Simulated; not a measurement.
# GeSe4Cu2Hg, r2SCAN with spin-orbit coupling: a self-consistent calculation at fixed positions

Program: an electronic-structure code (development build), plane waves with its own PAW datasets. The cell is a known structure type with other elements put in, then strained and with its atoms displaced. It was generated, and needn't be a real material.

## Input

Lengths are in Å, energies in eV and positions fractional. Keys for the starting density, mixing and convergence are left out.

```yaml
crystal:
  lattice:
    - [0.007826, 5.775229, 0.120471]
    - [5.699505, 0.007826, 0.008807]
    - [2.84504, 2.773534, -5.321478]
  atoms:
    - { symbol: Ge, position: [0.464436, 0.524169, 0.000462] }
    - { symbol: Se, position: [0.383394, 0.420325, 0.723032] }
    - { symbol: Se, position: [0.592049, 0.120132, 0.274022] }
    - { symbol: Se, position: [0.879706, 0.870417, 0.745296] }
    - { symbol: Se, position: [0.135654, 0.599116, 0.252797] }
    - { symbol: Cu, position: [0.776969, 0.216213, 0.493858] }
    - { symbol: Cu, position: [0.258445, 0.776541, 0.480882] }
    - { symbol: Hg, position: [0.005597, 0.005665, 0.966694] }
kpoints:
  mp_grid: { grid: [4, 4, 4], shift: [0.5, 0.0, 0.5] }
magnetization:
  noncollinear: true
  spin_orbit: true
scf:
  occupations: { method: cold, width: 0.1639 }
hamiltonian:
  pseudopotentials: { kind: paw_fr }
  xc: r2scan
basis:
  ecutwfc: 500
```

## Result

- Free energy: -53262.5116 eV per cell, -6657.8140 eV per atom (its zero depends on the PAW datasets)
- Energy extrapolated to zero smearing: -53262.5116 eV per cell
- Valence electrons: 136
- k-points at the start of the run: 32
- Spin: spinor wavefunctions, with every site's spin moment under 0.01 μB

Electrons near each atom are the smooth valence density's integral over a sphere (radii in Å: Ge 1.40, Se 1.40, Cu 1.40, Hg 1.40). The spheres may overlap, only waves up to 11 Å⁻¹ are summed, and the values aren't ionic charges.

| Atom | Electrons |
|---|---|
| Ge 1 | 13.17 |
| Se 2 | 15.15 |
| Se 3 | 15.18 |
| Se 4 | 15.43 |
| Se 5 | 15.34 |
| Cu 6 | 18.68 |
| Cu 7 | 18.82 |
| Hg 8 | 18.81 |

Long-wave Fourier components of the smooth valence density, as its integral over the cell times exp(-iG·r), in electrons:

| h k l | d, Å | Re | Im |
|---|---|---|---|
| 0 0 1 | 5.383 | -10.9 | 0.69 |
| 1 0 0 | 5.179 | 4.35 | -6.06 |
| 0 1 0 | 5.043 | 7.57 | 3.28 |
| 0 1 1 | 5.031 | -4.76 | 5.04 |
| 1 0 1 | 4.998 | 1.15 | 3.00 |
| 1 1 1 | 4.061 | -6.32 | 7.03 |
| 1 -1 0 | 4.050 | -5.76 | 11.1 |
| 1 1 0 | 3.293 | 53.4 | 42.2 |
| 1 -1 -1 | 3.280 | 52.3 | -50.4 |
| 1 -1 1 | 3.194 | 49.1 | 48.7 |
| 1 1 2 | 3.192 | 52.7 | -38.0 |
| 1 0 -1 | 3.107 | 7.59 | -6.79 |
| 0 1 -1 | 3.041 | 0.13 | 1.37 |
| 0 1 2 | 3.032 | 8.96 | 9.40 |

This state isn't known to be the ground state.
